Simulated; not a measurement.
# VO3Cu, LDA +U with spin-orbit coupling: a self-consistent calculation at fixed positions

Program: an electronic-structure code (development build), plane waves with its own PAW datasets. The cell is a crystal's, with a point defect. It was generated, and needn't be a real material.

## Input

Lengths are in Å, energies in eV and positions fractional. Keys for the starting density, mixing and convergence are left out.

```yaml
crystal:
  lattice:
    - [5.019403, -0.090301, -0.110766]
    - [2.312083, 4.797101, -0.199514]
    - [-2.545822, 1.062815, 4.306884]
  atoms:
    - { symbol: V, position: [0.342827, 0.234185, 0.970043], spin: 2, spin_axis: [0.8735, 0.45032, 0.18495] }
    - { symbol: O, position: [0.21552, 0.929681, 0.851772] }
    - { symbol: O, position: [0.028643, 0.768616, 0.564468] }
    - { symbol: O, position: [0.256462, 0.78459, 0.210696] }
    - { symbol: Cu, position: [0.204732, 0.437432, 0.350935], spin: 1, spin_axis: [0.8735, 0.45032, 0.18495] }
kpoints:
  mp_grid: { grid: [5, 4, 4], shift: [0.5, 0.5, 0.0] }
magnetization:
  noncollinear: true
  spin_orbit: true
scf:
  occupations: { method: fermi_dirac, width: 0.0324 }
hamiltonian:
  pseudopotentials: { kind: paw_fr }
  xc: lda
  hubbard:
    projectors: all-electron-ortho-atomic
    sites:
      - { species: Cu, l: d, u_eff: 1.4 }
      - { species: V, l: d, u_eff: 3.39 }
basis:
  ecutwfc: 420
```

## Result

- Free energy: -11066.3172 eV per cell, -2213.2634 eV per atom (its zero depends on the PAW datasets)
- Energy extrapolated to zero smearing: -11066.3123 eV per cell
- Valence electrons: 50
- k-points at the start of the run: 80
- Spin: spinor wavefunctions
- Total spin moment of the cell: about (-1.0, 1.0, 3.1) μB

Electrons near each atom are the smooth valence density's integral over a sphere (radii in Å: V 1.40, O 0.95, Cu 1.40). The spheres may overlap, only waves up to 11 Å⁻¹ are summed, and the values aren't ionic charges. The spin moments are the program's own, under a smooth weight round each atom that overlaps its neighbours', so an atom can show some of a neighbour's spin and they needn't add up to the total.

| Atom | Electrons | Spin moment (x, y, z), μB |
|---|---|---|
| V 1 | 11.74 | -0.72, 0.69, 2.18 |
| O 2 | 5.39 | -0.02, 0.03, 0.09 |
| O 3 | 5.30 | -0.02, 0.03, 0.08 |
| O 4 | 5.23 | -0.07, 0.09, 0.27 |
| Cu 5 | 18.23 | -0.02, 0.02, 0.06 |

Eigenvalues of the Hubbard occupation matrices (spin and orbital together):

- V 1 3d: 0.02 0.02 0.05 0.07 0.10 0.14 0.28 0.85 0.97 0.98
- Cu 5 3d: 0.92 0.93 0.97 0.97 0.98 0.99 0.99 0.99 0.99 0.99

Long-wave Fourier components of the smooth valence density, as its integral over the cell times exp(-iG·r), in electrons:

| h k l | d, Å | Re | Im |
|---|---|---|---|
| 0 1 0 | 4.740 | -7.89 | -3.93 |
| 0 0 1 | 4.279 | -0.42 | -10.3 |
| 1 0 -1 | 4.213 | -0.18 | -0.61 |
| 1 1 0 | 3.989 | -9.39 | 16.5 |
| 1 0 0 | 3.822 | 4.92 | -33.8 |
| 1 1 -1 | 3.760 | -9.90 | -14.6 |
| 0 1 1 | 3.554 | 9.67 | 6.94 |
| 0 1 -1 | 2.898 | 12.6 | -19.6 |
| 1 -1 -1 | 2.763 | -12.3 | -14.7 |
| 1 2 0 | 2.615 | 16.4 | 3.66 |
| 1 0 -2 | 2.552 | -18.1 | 1.99 |
| 2 1 -1 | 2.506 | -7.13 | -3.28 |
| 1 -1 0 | 2.477 | 2.67 | 0.90 |
| 1 1 1 | 2.468 | 7.53 | -3.89 |

This state isn't known to be the ground state.
